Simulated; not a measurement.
# YO6H6, LDA: a self-consistent calculation at fixed positions

Program: an electronic-structure code (development build), plane waves with its own PAW datasets. The system is an isolated atom, molecule or cluster in a periodic box.

## Input

Lengths are in Å, energies in eV and positions fractional. Keys for the starting density, mixing and convergence are left out.

```yaml
crystal:
  lattice:
    - [15.109578, 0.0, 0.0]
    - [0.0, 15.676366, 0.0]
    - [0.0, 0.0, 15.899774]
  atoms:
    - { symbol: "Y", position: [0.477730016, 0.476500686, 0.513812758] }
    - { symbol: O, position: [0.564333164, 0.336162932, 0.546107051] }
    - { symbol: H, position: [0.602833179, 0.335421744, 0.595510813] }
    - { symbol: O, position: [0.608444584, 0.53046494, 0.420317421] }
    - { symbol: H, position: [0.651995959, 0.562548316, 0.449706976] }
    - { symbol: O, position: [0.390093994, 0.618321973, 0.485753878] }
    - { symbol: H, position: [0.39940406, 0.664578256, 0.526047543] }
    - { symbol: O, position: [0.348004041, 0.421821377, 0.609647358] }
    - { symbol: H, position: [0.351289894, 0.437223756, 0.669291256] }
    - { symbol: O, position: [0.551634768, 0.547705796, 0.64745036] }
    - { symbol: H, position: [0.606649702, 0.575965584, 0.636372001] }
    - { symbol: O, position: [0.402372694, 0.405318873, 0.384873207] }
    - { symbol: H, position: [0.434830447, 0.410903973, 0.330708744] }
kpoints:
  mp_grid: { grid: [1, 1, 1], shift: [0.0, 0.0, 0.0] }
magnetization:
  spin_polarized: false
scf:
  occupations: { method: fermi_dirac }
  lower_state_search: "off"
hamiltonian:
  pseudopotentials: { kind: paw }
  xc: lda
total_charge: 1
basis:
  ecutwfc: 420
```

## Result

- Free energy: -7152.6743 eV per cell, -550.2057 eV per atom (its zero depends on the PAW datasets)
- Energy extrapolated to zero smearing: -7152.2819 eV per cell
- Valence electrons: 52
- k-points at the start of the run: 1
- Spin: not polarised

Electrons near each atom are the smooth valence density's integral over a sphere (radii in Å: Y 1.40, O 0.95, H 0.66). The spheres may overlap, only waves up to 11 Å⁻¹ are summed, and the values aren't ionic charges.

| Atom | Electrons |
|---|---|
| Y 1 | 8.43 |
| O 2 | 5.54 |
| H 3 | 1.00 |
| O 4 | 5.58 |
| H 5 | 1.08 |
| O 6 | 5.54 |
| H 7 | 1.00 |
| O 8 | 5.54 |
| H 9 | 1.00 |
| O 10 | 5.58 |
| H 11 | 1.06 |
| O 12 | 5.53 |
| H 13 | 0.96 |

Long-wave Fourier components of the smooth valence density, as its integral over the cell times exp(-iG·r), in electrons:

| h k l | d, Å | Re | Im |
|---|---|---|---|
| 0 0 1 | 15.900 | -43.5 | 4.71 |
| 0 1 0 | 15.676 | -43.3 | -5.95 |
| 1 0 0 | 15.110 | -42.6 | -5.39 |
| 0 1 1 | 11.163 | 36.5 | 0.97 |
| 0 1 -1 | 11.163 | 35.2 | 8.50 |
| 1 0 1 | 10.953 | 35.9 | 0.64 |
| 1 0 -1 | 10.953 | 35.6 | 8.27 |
| 1 1 0 | 10.879 | 34.2 | 9.27 |
| 1 -1 0 | 10.879 | 36.6 | -0.51 |
| 1 1 1 | 8.978 | -30.4 | -4.60 |
| 1 1 -1 | 8.978 | -29.1 | -11.0 |
| 1 -1 1 | 8.978 | -30.0 | 3.39 |
| 1 -1 -1 | 8.978 | -28.4 | -2.46 |
| 0 0 2 | 7.950 | 23.8 | -5.49 |

This state isn't known to be the ground state.
